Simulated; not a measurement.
# Si2As2Ta2, r2SCAN: a self-consistent calculation at fixed positions

Program: an electronic-structure code (development build), plane waves with its own PAW datasets. The cell is strained, with displaced atoms. It was generated, and needn't be a real material.

## Input

Lengths are in Å, energies in eV and positions fractional. Keys for the starting density, mixing and convergence are left out.

```yaml
crystal:
  lattice:
    - [3.437219, -0.026718, -0.010106]
    - [-0.026718, 3.524022, 0.011366]
    - [-0.022692, 0.025522, 7.890365]
  atoms:
    - { symbol: Si, position: [0.997255, 0.011005, 0.992273] }
    - { symbol: Si, position: [0.47696, 0.487027, 0.994501] }
    - { symbol: As, position: [0.478993, 0.968842, 0.61034] }
    - { symbol: As, position: [0.008053, 0.503127, 0.391718] }
    - { symbol: Ta, position: [0.488209, 0.012293, 0.266582] }
    - { symbol: Ta, position: [0.005178, 0.509643, 0.732229] }
kpoints:
  mp_grid: { grid: [5, 5, 3], shift: [0.5, 0.5, 0.5] }
magnetization:
  spin_polarized: false
scf:
  occupations: { method: fermi_dirac }
  lower_state_search: "off"
hamiltonian:
  pseudopotentials: { kind: paw }
  xc: r2scan
basis:
  ecutwfc: 500
```

## Result

- Free energy: -30898.6950 eV per cell, -5149.7825 eV per atom (its zero depends on the PAW datasets)
- Energy extrapolated to zero smearing: -30898.6750 eV per cell
- Valence electrons: 64
- k-points at the start of the run: 38
- Spin: not polarised

Electrons near each atom are the smooth valence density's integral over a sphere (radii in Å: Si 1.40, As 1.40, Ta 1.40). The spheres may overlap, only waves up to 11 Å⁻¹ are summed, and the values aren't ionic charges.

| Atom | Electrons |
|---|---|
| Si 1 | 3.77 |
| Si 2 | 3.78 |
| As 3 | 14.48 |
| As 4 | 14.45 |
| Ta 5 | 11.30 |
| Ta 6 | 11.41 |

Long-wave Fourier components of the smooth valence density, as its integral over the cell times exp(-iG·r), in electrons:

| h k l | d, Å | Re | Im |
|---|---|---|---|
| 0 0 1 | 7.890 | -17.5 | 0.41 |
| 0 0 2 | 3.945 | -8.31 | 0.14 |
| 0 1 0 | 3.524 | -0.24 | 2.00 |
| 1 0 0 | 3.437 | 0.14 | -3.04 |
| 0 1 1 | 3.225 | -1.89 | -2.86 |
| 0 1 -1 | 3.210 | 2.46 | -1.07 |
| 1 0 -1 | 3.158 | -0.45 | 0.64 |
| 1 0 1 | 3.144 | 0.09 | 2.06 |
| 0 1 2 | 2.636 | 1.51 | -15.2 |
| 0 0 3 | 2.630 | 13.4 | 0.02 |
| 0 1 -2 | 2.620 | -2.01 | 15.8 |
| 1 0 -2 | 2.599 | 0.90 | -15.3 |
| 1 0 2 | 2.584 | -0.44 | 15.6 |
| 1 -1 0 | 2.479 | -26.5 | -0.01 |

This state isn't known to be the ground state.
